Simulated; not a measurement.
# Zr4Cu2S8, PBE: a self-consistent calculation at fixed positions

Program: an electronic-structure code (development build), plane waves with its own PAW datasets. The cell is strained, with displaced atoms. It was generated, and needn't be a real material.

## Input

Lengths are in Å, energies in eV and positions fractional. Keys for the starting density, mixing and convergence are left out.

```yaml
crystal:
  lattice:
    - [-0.073545, 4.848073, 5.03507]
    - [4.942683, -0.123513, 5.085038]
    - [4.880097, 4.835456, -0.060927]
  atoms:
    - { symbol: Zr, position: [0.634864, 0.620453, 0.623619] }
    - { symbol: Zr, position: [0.116968, 0.618696, 0.637986] }
    - { symbol: Zr, position: [0.619582, 0.623125, 0.138236] }
    - { symbol: Zr, position: [0.63813, 0.112481, 0.6213] }
    - { symbol: Cu, position: [0.998217, 0.979741, 0.008618] }
    - { symbol: Cu, position: [0.237483, 0.252006, 0.252249] }
    - { symbol: S, position: [0.37411, 0.376466, 0.388594] }
    - { symbol: S, position: [0.389547, 0.854208, 0.861872] }
    - { symbol: S, position: [0.376369, 0.375529, 0.869133] }
    - { symbol: S, position: [0.887156, 0.388199, 0.858217] }
    - { symbol: S, position: [0.882354, 0.370524, 0.37357] }
    - { symbol: S, position: [0.871583, 0.868341, 0.890133] }
    - { symbol: S, position: [0.363844, 0.86371, 0.38949] }
    - { symbol: S, position: [0.888718, 0.867478, 0.370443] }
kpoints:
  mp_grid: { grid: [3, 3, 3], shift: [0.0, 0.5, 0.5] }
magnetization:
  spin_polarized: false
scf:
  occupations: { method: fermi_dirac }
  lower_state_search: "off"
hamiltonian:
  pseudopotentials: { kind: paw }
  xc: pbe
basis:
  ecutwfc: 420
```

## Result

- Free energy: -37218.1720 eV per cell, -2658.4409 eV per atom (its zero depends on the PAW datasets)
- Energy extrapolated to zero smearing: -37218.0940 eV per cell
- Valence electrons: 134
- k-points at the start of the run: 14
- Spin: not polarised

Electrons near each atom are the smooth valence density's integral over a sphere (radii in Å: Zr 1.40, Cu 1.40, S 1.32). The spheres may overlap, only waves up to 11 Å⁻¹ are summed, and the values aren't ionic charges.

| Atom | Electrons |
|---|---|
| Zr 1 | 10.43 |
| Zr 2 | 10.49 |
| Zr 3 | 10.31 |
| Zr 4 | 10.26 |
| Cu 5 | 19.24 |
| Cu 6 | 19.14 |
| S 7 | 5.67 |
| S 8 | 5.67 |
| S 9 | 5.65 |
| S 10 | 5.68 |
| S 11 | 5.79 |
| S 12 | 5.82 |
| S 13 | 5.64 |
| S 14 | 5.77 |

Long-wave Fourier components of the smooth valence density, as its integral over the cell times exp(-iG·r), in electrons:

| h k l | d, Å | Re | Im |
|---|---|---|---|
| 0 1 0 | 5.841 | 2.22 | -0.46 |
| 1 0 0 | 5.764 | 6.97 | -3.21 |
| 0 0 1 | 5.740 | 2.50 | -4.21 |
| 1 1 1 | 5.648 | 2.87 | 5.18 |
| 1 1 0 | 5.090 | -0.84 | 1.30 |
| 0 1 1 | 4.947 | -0.32 | 1.47 |
| 1 0 1 | 4.901 | 0.03 | -1.82 |
| 0 1 -1 | 3.570 | 30.9 | 3.89 |
| 1 0 -1 | 3.552 | 30.9 | 1.40 |
| 1 2 1 | 3.543 | 30.7 | 4.80 |
| 1 -1 0 | 3.531 | 30.9 | 0.70 |
| 2 1 1 | 3.492 | 30.6 | 3.33 |
| 1 1 2 | 3.434 | 30.7 | 3.23 |
| 1 2 0 | 3.075 | 23.0 | 28.1 |

This state isn't known to be the ground state.
